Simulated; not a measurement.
# NaCoO2, revPBE0: a self-consistent calculation at fixed positions

Program: an electronic-structure code (development build), plane waves with its own PAW datasets. The cell is a known structure type with other elements put in, at an estimated volume. It was generated, and needn't be a real material.

## Input

Lengths are in Å, energies in eV and positions fractional. Keys for the starting density, mixing and convergence are left out.

```yaml
crystal:
  lattice:
    - [1.410443, 2.442958, 0.0]
    - [-1.410443, 2.442958, 0.0]
    - [0.0, -1.628639, 5.206373]
  atoms:
    - { symbol: Na, position: [0.0, 0.0, 0.0], spin: 0.0 }
    - { symbol: Co, position: [0.5, 0.5, 0.5], spin: 3.0 }
    - { symbol: O, position: [0.228, 0.228, 0.684], spin: 0.0 }
    - { symbol: O, position: [0.772, 0.772, 0.316], spin: 0.0 }
kpoints:
  mp_grid: { grid: [5, 5, 2], shift: [0, 0, 0] }
magnetization:
  spin_polarized: true
scf:
  occupations: { method: cold, width: 0.0298 }
hamiltonian:
  pseudopotentials: { kind: paw }
  xc: revpbe0
basis:
  ecutwfc: 420
```

## Result

The hybrid ran on the mesh above. Its free energy and density were then corrected to a 7×7×4 mesh, by adding the change that a revPBE run showed between the two meshes.

- Free energy: -7752.4388 eV per cell, -1938.1097 eV per atom (its zero depends on the PAW datasets)
- Valence electrons: 38
- k-points at the start of the run: 18
- Spin: collinear, with every site's spin moment under 0.01 μB

Electrons near each atom are the smooth valence density's integral over a sphere (radii in Å: Na 1.40, Co 1.39, O 0.95). The spheres may overlap, only waves up to 11 Å⁻¹ are summed, and the values aren't ionic charges.

| Atom | Electrons |
|---|---|
| Na 1 | 8.64 |
| Co 2 | 18.19 |
| O 3 | 5.83 |
| O 4 | 5.83 |

Long-wave Fourier components of the smooth valence density, as its integral over the cell times exp(-iG·r), in electrons:

| h k l | d, Å | Re | Im |
|---|---|---|---|
| 0 0 1 | 5.206 | -11.6 | 0.00 |
| 0 0 2 | 2.603 | 12.2 | 0.00 |
| 1 1 -1 | 2.414 | -3.95 | 0.00 |
| 0 1 0 | 2.414 | -3.95 | 0.00 |
| 1 0 0 | 2.414 | -3.95 | 0.00 |
| 1 1 0 | 2.332 | 9.58 | 0.00 |
| 0 1 -1 | 2.332 | 9.58 | 0.00 |
| 1 0 -1 | 2.332 | 9.58 | 0.00 |
| 1 1 -2 | 2.071 | 20.8 | 0.00 |
| 0 1 1 | 2.071 | 20.8 | 0.00 |
| 1 0 1 | 2.071 | 20.8 | 0.00 |
| 1 1 1 | 1.924 | -0.45 | 0.00 |
| 0 1 -2 | 1.924 | -0.45 | 0.00 |
| 1 0 -2 | 1.924 | -0.45 | 0.00 |

This state isn't known to be the ground state. A hybrid can settle in a wrong state on a partly filled d or f shell, so these values are doubtful.
